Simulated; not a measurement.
# ScPb, a composed functional: a self-consistent calculation at fixed positions

Program: an electronic-structure code (development build), plane waves with its own PAW datasets. The cell is a known structure type with other elements put in, at an estimated volume, with no exact symmetry. It was generated, and needn't be a real material.

## Input

Lengths are in Å, energies in eV and positions fractional. Keys for the starting density, mixing and convergence are left out.

```yaml
crystal:
  lattice:
    - [3.6768204, -0.00589338, -0.02658042]
    - [-0.00589338, 3.70679377, 0.07477821]
    - [-0.02658042, 0.07477821, 3.64166109]
  atoms:
    - { symbol: Sc, position: [0.505015, 0.507513, 0.538722] }
    - { symbol: Pb, position: [0.003414, 0.03839, 0.952061] }
kpoints:
  mp_grid: { grid: [5, 5, 5], shift: [0.0, 0.5, 0.0] }
magnetization:
  spin_polarized: false
scf:
  occupations: { method: fermi_dirac }
  lower_state_search: "off"
hamiltonian:
  pseudopotentials: { kind: paw }
  xc:
    exchange: { pbe: { weight: 1.0, kappa: 0.453, mu: 0.279 } }
    correlation: pbesol
basis:
  ecutwfc: 420
```

## Result

- Free energy: -14136.4350 eV per cell, -7068.2175 eV per atom (its zero depends on the PAW datasets)
- Energy extrapolated to zero smearing: -14136.3898 eV per cell
- Valence electrons: 25
- k-points at the start of the run: 63
- Spin: not polarised

Electrons near each atom are the smooth valence density's integral over a sphere (radii in Å: Sc 1.40, Pb 1.40). The spheres may overlap, only waves up to 11 Å⁻¹ are summed, and the values aren't ionic charges.

| Atom | Electrons |
|---|---|
| Sc 1 | 9.51 |
| Pb 2 | 12.22 |

Long-wave Fourier components of the smooth valence density, as its integral over the cell times exp(-iG·r), in electrons:

| h k l | d, Å | Re | Im |
|---|---|---|---|
| 0 1 0 | 3.704 | 1.46 | -1.84 |
| 1 0 0 | 3.676 | 1.71 | 0.04 |
| 0 0 1 | 3.639 | 1.51 | 4.47 |
| 0 1 1 | 2.651 | 11.9 | -1.24 |
| 1 -1 0 | 2.613 | 11.8 | 1.47 |
| 1 1 0 | 2.606 | 11.6 | -2.08 |
| 1 0 -1 | 2.605 | 11.4 | -0.83 |
| 1 0 1 | 2.568 | 11.2 | 0.22 |
| 0 1 -1 | 2.545 | 10.6 | -2.10 |
| 1 -1 -1 | 2.163 | 0.39 | -1.55 |
| 1 1 1 | 2.137 | 0.44 | 1.60 |
| 1 1 -1 | 2.100 | -0.51 | -3.15 |
| 1 -1 1 | 2.084 | -0.38 | 3.21 |
| 0 2 0 | 1.852 | 6.88 | -2.03 |

This state isn't known to be the ground state.
